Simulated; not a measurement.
# La2O2S, a composed functional: a self-consistent calculation at fixed positions

Program: an electronic-structure code (development build), plane waves with its own PAW datasets. The cell is a known structure type with other elements put in, at an estimated volume. It was generated, and needn't be a real material.

## Input

Lengths are in Å, energies in eV and positions fractional. Keys for the starting density, mixing and convergence are left out.

```yaml
crystal:
  lattice:
    - [1.982091, 3.433079, 0.0]
    - [-1.982091, 3.433079, 0.0]
    - [0.0, 0.0, 6.938779]
  atoms:
    - { symbol: La, position: [0.3333, 0.3334, 0.29] }
    - { symbol: La, position: [0.6667, 0.6666, 0.71] }
    - { symbol: O, position: [0.3333, 0.3334, 0.62] }
    - { symbol: O, position: [0.6667, 0.6666, 0.38] }
    - { symbol: S, position: [0.0, 0.0, 0.0] }
kpoints:
  mp_grid: { grid: [5, 5, 3], shift: [0.0, 0.0, 0.0] }
magnetization:
  spin_polarized: false
scf:
  occupations: { method: fermi_dirac }
  lower_state_search: "off"
hamiltonian:
  pseudopotentials: { kind: paw }
  xc: { exchange: r2scan, correlation: pbe }
basis:
  ecutwfc: 500
```

## Result

- Free energy: -14583.2613 eV per cell, -2916.6523 eV per atom (its zero depends on the PAW datasets)
- Energy extrapolated to zero smearing: -14583.2613 eV per cell
- Valence electrons: 40
- k-points at the start of the run: 24
- Spin: not polarised

Electrons near each atom are the smooth valence density's integral over a sphere (radii in Å: La 1.40, O 0.95, S 1.32). The spheres may overlap, only waves up to 11 Å⁻¹ are summed, and the values aren't ionic charges.

| Atom | Electrons |
|---|---|
| La 1 | 8.29 |
| La 2 | 8.29 |
| O 3 | 5.79 |
| O 4 | 5.79 |
| S 5 | 5.44 |

Long-wave Fourier components of the smooth valence density, as its integral over the cell times exp(-iG·r), in electrons:

| h k l | d, Å | Re | Im |
|---|---|---|---|
| 0 0 1 | 6.939 | -7.44 | 0.00 |
| 0 0 2 | 3.469 | -4.75 | 0.00 |
| 0 1 0 | 3.433 | -6.68 | 0.00 |
| 1 1 0 | 3.433 | -6.67 | 0.00 |
| 1 0 0 | 3.433 | -6.67 | 0.00 |
| 0 1 1 | 3.077 | 5.87 | 0.00 |
| 0 1 -1 | 3.077 | 8.88 | 0.00 |
| 1 1 1 | 3.077 | 8.88 | 0.00 |
| 1 1 -1 | 3.077 | 5.86 | 0.00 |
| 1 0 1 | 3.077 | 5.86 | 0.00 |
| 1 0 -1 | 3.077 | 8.88 | 0.00 |
| 0 1 2 | 2.440 | -0.78 | 0.00 |
| 0 1 -2 | 2.440 | 8.23 | 0.00 |
| 1 0 2 | 2.440 | -0.78 | 0.00 |

This state isn't known to be the ground state.
